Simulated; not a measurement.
# O4Tl2K2, a composed functional: a self-consistent calculation at fixed positions

Program: an electronic-structure code (development build), plane waves with its own PAW datasets. The cell is a known structure type with other elements put in, then strained and with its atoms displaced. It was generated, and needn't be a real material.

## Input

Lengths are in Å, energies in eV and positions fractional. Keys for the starting density, mixing and convergence are left out.

```yaml
crystal:
  lattice:
    - [3.860482, 3.886802, 0.020958]
    - [3.880786, -3.906921, 0.019197]
    - [3.354734, -0.009876, -4.804676]
  atoms:
    - { symbol: O, position: [0.512554, 0.944438, 0.711046] }
    - { symbol: O, position: [0.117661, 0.47713, 0.74096] }
    - { symbol: O, position: [0.440449, 0.067631, 0.296767] }
    - { symbol: O, position: [0.894822, 0.575388, 0.200069] }
    - { symbol: Tl, position: [0.087613, 0.895, 0.772107] }
    - { symbol: Tl, position: [0.829721, 0.148206, 0.310795] }
    - { symbol: K, position: [0.661122, 0.397752, 0.756857] }
    - { symbol: K, position: [0.355866, 0.570375, 0.259282] }
kpoints:
  mp_grid: { grid: [2, 2, 2], shift: [0, 0, 0] }
magnetization:
  spin_polarized: false
scf:
  occupations: { method: fermi_dirac }
hamiltonian:
  pseudopotentials: { kind: paw }
  xc: { preset: r2scan0, exx: 0.253 }
basis:
  ecutwfc: 500
```

## Result

The hybrid ran on the mesh above. Its free energy and density were then corrected to a 4×4×4 mesh, by adding the change that an r2SCAN run showed between the two meshes.

- Free energy: -28262.0800 eV per cell, -3532.7600 eV per atom (its zero depends on the PAW datasets)
- Valence electrons: 68
- k-points at the start of the run: 8
- Spin: not polarised

Electrons near each atom are the smooth valence density's integral over a sphere (radii in Å: O 0.95, Tl 1.40, K 1.40). The spheres may overlap, only waves up to 11 Å⁻¹ are summed, and the values aren't ionic charges.

| Atom | Electrons |
|---|---|
| O 1 | 5.59 |
| O 2 | 5.49 |
| O 3 | 5.51 |
| O 4 | 5.60 |
| Tl 5 | 11.13 |
| Tl 6 | 11.26 |
| K 7 | 7.91 |
| K 8 | 7.93 |

Long-wave Fourier components of the smooth valence density, as its integral over the cell times exp(-iG·r), in electrons:

| h k l | d, Å | Re | Im |
|---|---|---|---|
| 0 1 0 | 4.942 | 1.45 | -1.71 |
| 1 0 0 | 4.923 | 2.82 | 1.90 |
| 0 0 1 | 4.822 | -3.91 | 0.96 |
| 0 1 1 | 4.616 | -11.5 | 6.53 |
| 1 0 1 | 4.598 | 9.53 | 2.43 |
| 1 -1 0 | 3.897 | -13.5 | -2.55 |
| 1 1 1 | 3.846 | 2.13 | 0.69 |
| 1 1 0 | 3.185 | 6.31 | 2.97 |
| 1 -1 -1 | 3.032 | -7.13 | -6.27 |
| 1 -1 1 | 3.030 | 12.7 | -3.19 |
| 0 1 -1 | 2.875 | 0.70 | 1.43 |
| 1 0 -1 | 2.872 | -1.64 | -3.47 |
| 1 1 2 | 2.856 | -7.06 | 6.90 |
| 0 2 1 | 2.745 | -30.1 | 6.43 |

This state isn't known to be the ground state.
